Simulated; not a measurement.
# Ca2PtO6, PBE: a self-consistent calculation at fixed positions

Program: an electronic-structure code (development build), plane waves with its own PAW datasets. The cell is a crystal's, with a point defect. It was generated, and needn't be a real material.

## Input

Lengths are in Å, energies in eV and positions fractional. Keys for the starting density, mixing and convergence are left out.

```yaml
crystal:
  lattice:
    - [3.15777, -0.003119, -0.018943]
    - [1.583833, -5.06916, -0.032906]
    - [0.044543, -0.03473, -7.37438]
  atoms:
    - { symbol: Ca, position: [0.232995, 0.499205, 0.729146] }
    - { symbol: Ca, position: [0.749502, 0.487242, 0.256914] }
    - { symbol: Pt, position: [0.013174, 0.990362, 0.990891] }
    - { symbol: O, position: [0.915382, 0.134256, 0.757313] }
    - { symbol: O, position: [0.088154, 0.833587, 0.236877] }
    - { symbol: O, position: [0.617437, 0.76218, 0.946508] }
    - { symbol: O, position: [0.406189, 0.241962, 0.452306] }
    - { symbol: O, position: [0.384889, 0.239463, 0.054286] }
    - { symbol: O, position: [0.652128, 0.74327, 0.549627] }
kpoints:
  mp_grid: { grid: [6, 4, 3], shift: [0.0, 0.0, 0.5] }
magnetization:
  spin_polarized: false
scf:
  occupations: { method: fermi_dirac }
  lower_state_search: "off"
hamiltonian:
  pseudopotentials: { kind: paw }
  xc: pbe
basis:
  ecutwfc: 420
```

## Result

- Free energy: -19555.0597 eV per cell, -2172.7844 eV per atom (its zero depends on the PAW datasets)
- Energy extrapolated to zero smearing: -19554.8760 eV per cell
- Valence electrons: 74
- k-points at the start of the run: 38
- Spin: not polarised

Electrons near each atom are the smooth valence density's integral over a sphere (radii in Å: Ca 1.40, Pt 1.40, O 0.95). The spheres may overlap, only waves up to 11 Å⁻¹ are summed, and the values aren't ionic charges.

| Atom | Electrons |
|---|---|
| Ca 1 | 8.54 |
| Ca 2 | 8.54 |
| Pt 3 | 17.62 |
| O 4 | 5.58 |
| O 5 | 5.53 |
| O 6 | 5.68 |
| O 7 | 5.31 |
| O 8 | 5.62 |
| O 9 | 5.32 |

Long-wave Fourier components of the smooth valence density, as its integral over the cell times exp(-iG·r), in electrons:

| h k l | d, Å | Re | Im |
|---|---|---|---|
| 0 0 1 | 7.374 | 15.1 | 0.88 |
| 0 1 0 | 5.067 | 6.35 | 0.88 |
| 0 1 1 | 4.195 | 16.7 | 2.53 |
| 0 1 -1 | 4.158 | 14.2 | -0.47 |
| 0 0 2 | 3.687 | 5.40 | -0.24 |
| 1 1 0 | 3.016 | 6.08 | 1.42 |
| 1 0 0 | 3.013 | 5.94 | 0.24 |
| 0 1 2 | 2.995 | 17.3 | 2.93 |
| 0 1 -2 | 2.968 | 16.3 | -1.76 |
| 1 1 1 | 2.806 | 6.75 | -1.73 |
| 1 0 1 | 2.798 | 12.5 | 0.10 |
| 1 0 -1 | 2.781 | 7.24 | -2.92 |
| 1 1 -1 | 2.778 | 13.6 | -0.81 |
| 0 2 0 | 2.534 | 0.53 | 0.76 |

This state isn't known to be the ground state.
